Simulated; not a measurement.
# Ba11O12, PBE +U: a self-consistent calculation at fixed positions

Program: an electronic-structure code (development build), plane waves with its own PAW datasets. The cell is a crystal's, with a point defect. It was generated, and needn't be a real material.

## Input

Lengths are in Å, energies in eV and positions fractional. Keys for the starting density, mixing and convergence are left out.

```yaml
crystal:
  lattice:
    - [0.0, 5.51552127, 5.51552127]
    - [5.51552127, 0.0, 5.51552127]
    - [8.27328191, 8.27328191, 0.0]
  atoms:
    - { symbol: Ba, position: [0.0, 0.0, 0.333333333] }
    - { symbol: Ba, position: [0.0, 0.0, 0.666666667] }
    - { symbol: Ba, position: [0.98979729, 0.51020271, 0.006801806] }
    - { symbol: Ba, position: [0.0, 0.5, 0.333333333] }
    - { symbol: Ba, position: [0.98979729, 0.51020271, 0.65986486] }
    - { symbol: Ba, position: [0.51020271, 0.98979729, 0.006801806] }
    - { symbol: Ba, position: [0.5, 0.0, 0.333333333] }
    - { symbol: Ba, position: [0.51020271, 0.98979729, 0.65986486] }
    - { symbol: Ba, position: [0.5, 0.5, 0.0] }
    - { symbol: Ba, position: [0.5, 0.5, 0.333333333] }
    - { symbol: Ba, position: [0.51020271, 0.51020271, 0.65986486] }
    - { symbol: O, position: [0.25, 0.25, 0.166666667] }
    - { symbol: O, position: [0.25, 0.25, 0.5] }
    - { symbol: O, position: [0.25, 0.25, 0.833333333], spin: 1.0 }
    - { symbol: O, position: [0.25, 0.75, 0.166666667] }
    - { symbol: O, position: [0.25, 0.75, 0.5] }
    - { symbol: O, position: [0.25, 0.75, 0.833333333] }
    - { symbol: O, position: [0.75, 0.25, 0.166666667] }
    - { symbol: O, position: [0.75, 0.25, 0.5] }
    - { symbol: O, position: [0.75, 0.25, 0.833333333] }
    - { symbol: O, position: [0.75, 0.75, 0.166666667] }
    - { symbol: O, position: [0.75, 0.75, 0.5] }
    - { symbol: O, position: [0.75, 0.75, 0.833333333] }
kpoints:
  mp_grid: { grid: [3, 3, 2], shift: [0.0, 0.0, 0.5] }
magnetization:
  spin_polarized: true
scf:
  occupations: { method: gaussian, width: 0.054 }
hamiltonian:
  pseudopotentials: { kind: paw }
  xc: pbe
  hubbard:
    projectors: all-electron-ortho-atomic
    sites: [{ species: O, l: p, u_eff: 8.17 }]
basis:
  ecutwfc: 420
total_charge: -1
```

## Result

- Free energy: -72248.0836 eV per cell, -3141.2210 eV per atom (its zero depends on the PAW datasets)
- Energy extrapolated to zero smearing: -72248.0836 eV per cell
- Valence electrons: 183
- k-points at the start of the run: 6
- Spin: collinear
- Total spin moment of the cell: about 1.0 μB

Electrons near each atom are the smooth valence density's integral over a sphere (radii in Å: Ba 1.40, O 0.95). The spheres may overlap, only waves up to 11 Å⁻¹ are summed, and the values aren't ionic charges. The spin moments are the program's own, from other spheres that don't overlap.

| Atom | Electrons | Spin moment, μB |
|---|---|---|
| Ba 1 | 7.40 | 0.00 |
| Ba 2 | 7.40 | 0.00 |
| Ba 3 | 7.40 | 0.00 |
| Ba 4 | 7.40 | 0.00 |
| Ba 5 | 7.40 | 0.00 |
| Ba 6 | 7.40 | 0.00 |
| Ba 7 | 7.40 | 0.00 |
| Ba 8 | 7.40 | 0.00 |
| Ba 9 | 7.40 | 0.00 |
| Ba 10 | 7.42 | 0.00 |
| Ba 11 | 7.41 | 0.01 |
| O 12 | 5.71 | 0.00 |
| O 13 | 5.71 | 0.00 |
| O 14 | 5.44 | 0.93 |
| O 15 | 5.67 | 0.00 |
| O 16 | 5.71 | 0.00 |
| O 17 | 5.67 | 0.00 |
| O 18 | 5.67 | 0.00 |
| O 19 | 5.71 | 0.00 |
| O 20 | 5.67 | 0.00 |
| O 21 | 5.69 | 0.00 |
| O 22 | 5.74 | 0.00 |
| O 23 | 5.71 | 0.00 |

Long-wave Fourier components of the smooth valence density, as its integral over the cell times exp(-iG·r), in electrons:

| h k l | d, Å | Re | Im |
|---|---|---|---|
| 0 0 1 | 9.553 | -9.47 | -1.57 |
| 1 1 1 | 6.755 | -6.23 | 1.55 |
| 0 1 1 | 6.369 | -8.51 | 0.59 |
| 1 0 1 | 6.369 | -8.51 | 0.59 |
| 1 0 0 | 6.369 | -7.32 | 2.68 |
| 0 1 0 | 6.369 | -7.32 | 2.68 |
| 1 1 2 | 5.516 | -8.19 | 2.15 |
| 1 1 0 | 5.516 | -6.26 | -0.87 |
| 0 0 2 | 4.777 | -4.63 | -2.06 |
| 0 1 2 | 4.634 | -5.57 | 0.21 |
| 1 0 2 | 4.634 | -5.57 | 0.21 |
| 1 0 -1 | 4.634 | -4.54 | 0.18 |
| 0 1 -1 | 4.634 | -4.54 | 0.18 |
| 1 1 3 | 3.900 | -5.26 | -0.02 |

This state isn't known to be the ground state.
